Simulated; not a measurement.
# O8Ni2Mn4, PBE +U: a self-consistent calculation at fixed positions

Program: an electronic-structure code (development build), plane waves with its own PAW datasets. The cell matches entry 1530384 of the Crystallography Open Database, at 0.986 times its volume per atom.

## Input

Lengths are in Å, energies in eV and positions fractional. Keys for the starting density, mixing and convergence are left out.

```yaml
crystal:
  lattice:
    - [0.0, 4.20522773, 4.20522773]
    - [4.20522773, 0.0, 4.20522773]
    - [4.20522773, 4.20522773, 0.0]
  atoms:
    - { symbol: O, position: [0.385, 0.385, 0.385] }
    - { symbol: O, position: [0.405, 0.865, 0.865] }
    - { symbol: O, position: [0.385, 0.385, 0.845] }
    - { symbol: O, position: [0.865, 0.405, 0.865] }
    - { symbol: O, position: [0.845, 0.385, 0.385] }
    - { symbol: O, position: [0.865, 0.865, 0.865] }
    - { symbol: O, position: [0.385, 0.845, 0.385] }
    - { symbol: O, position: [0.865, 0.865, 0.405] }
    - { symbol: Ni, position: [0.0, 0.0, 0.0], spin: 2.0 }
    - { symbol: Ni, position: [0.25, 0.25, 0.25], spin: 2.0 }
    - { symbol: Mn, position: [0.625, 0.625, 0.625], spin: 4.5 }
    - { symbol: Mn, position: [0.125, 0.625, 0.625], spin: 4.5 }
    - { symbol: Mn, position: [0.625, 0.625, 0.125], spin: 4.5 }
    - { symbol: Mn, position: [0.625, 0.125, 0.625], spin: 4.5 }
kpoints:
  mp_grid: { grid: [4, 4, 4], shift: [0.0, 0.0, 0.0] }
magnetization:
  spin_polarized: true
scf:
  occupations: { method: fermi_dirac }
hamiltonian:
  pseudopotentials: { kind: paw }
  xc: pbe
  hubbard:
    projectors: all-electron-ortho-atomic
    sites:
      - { species: Mn, l: d, u_eff: 5.17 }
      - { species: Ni, l: d, u_eff: 5.79 }
basis:
  ecutwfc: 420
```

## Result

- Free energy: -31801.1256 eV per cell, -2271.5090 eV per atom (its zero depends on the PAW datasets)
- Energy extrapolated to zero smearing: -31801.0305 eV per cell
- Valence electrons: 144
- k-points at the start of the run: 36 (the crystal's symmetry wasn't imposed)
- Spin: collinear
- Total spin moment of the cell: about 12.0 μB

Electrons near each atom are the smooth valence density's integral over a sphere (radii in Å: O 0.95, Ni 1.38, Mn 1.40). The spheres may overlap, only waves up to 11 Å⁻¹ are summed, and the values aren't ionic charges. The spin moments are the program's own, from other spheres that don't overlap.

| Atom | Electrons | Spin moment, μB |
|---|---|---|
| O 1 | 5.72 | -0.17 |
| O 2 | 5.72 | -0.17 |
| O 3 | 5.72 | -0.17 |
| O 4 | 5.72 | -0.15 |
| O 5 | 5.72 | -0.17 |
| O 6 | 5.72 | -0.17 |
| O 7 | 5.72 | -0.15 |
| O 8 | 5.72 | -0.17 |
| Ni 9 | 17.68 | -1.64 |
| Ni 10 | 17.68 | -1.64 |
| Mn 11 | 14.86 | 3.66 |
| Mn 12 | 14.86 | 3.66 |
| Mn 13 | 14.86 | 3.66 |
| Mn 14 | 14.87 | 3.71 |

Long-wave Fourier components of the smooth valence density, as its integral over the cell times exp(-iG·r), in electrons:

| h k l | d, Å | Re | Im |
|---|---|---|---|
| 0 0 1 | 4.856 | -4.93 | 4.93 |
| 0 1 0 | 4.856 | -4.97 | 4.97 |
| 1 0 0 | 4.856 | -4.93 | 4.93 |
| 1 1 1 | 4.856 | -4.93 | -4.93 |
| 0 1 1 | 4.205 | 0.00 | 0.06 |
| 1 0 1 | 4.205 | 0.00 | -0.06 |
| 1 1 0 | 4.205 | 0.00 | 0.06 |
| 0 1 -1 | 2.974 | 27.2 | 0.00 |
| 1 0 -1 | 2.974 | 27.4 | 0.00 |
| 1 1 2 | 2.974 | 27.4 | 0.00 |
| 1 2 1 | 2.974 | 27.2 | 0.00 |
| 1 -1 0 | 2.974 | 27.2 | 0.00 |
| 2 1 1 | 2.974 | 27.4 | 0.00 |
| 0 1 2 | 2.536 | 24.6 | 24.6 |

This state isn't known to be the ground state.
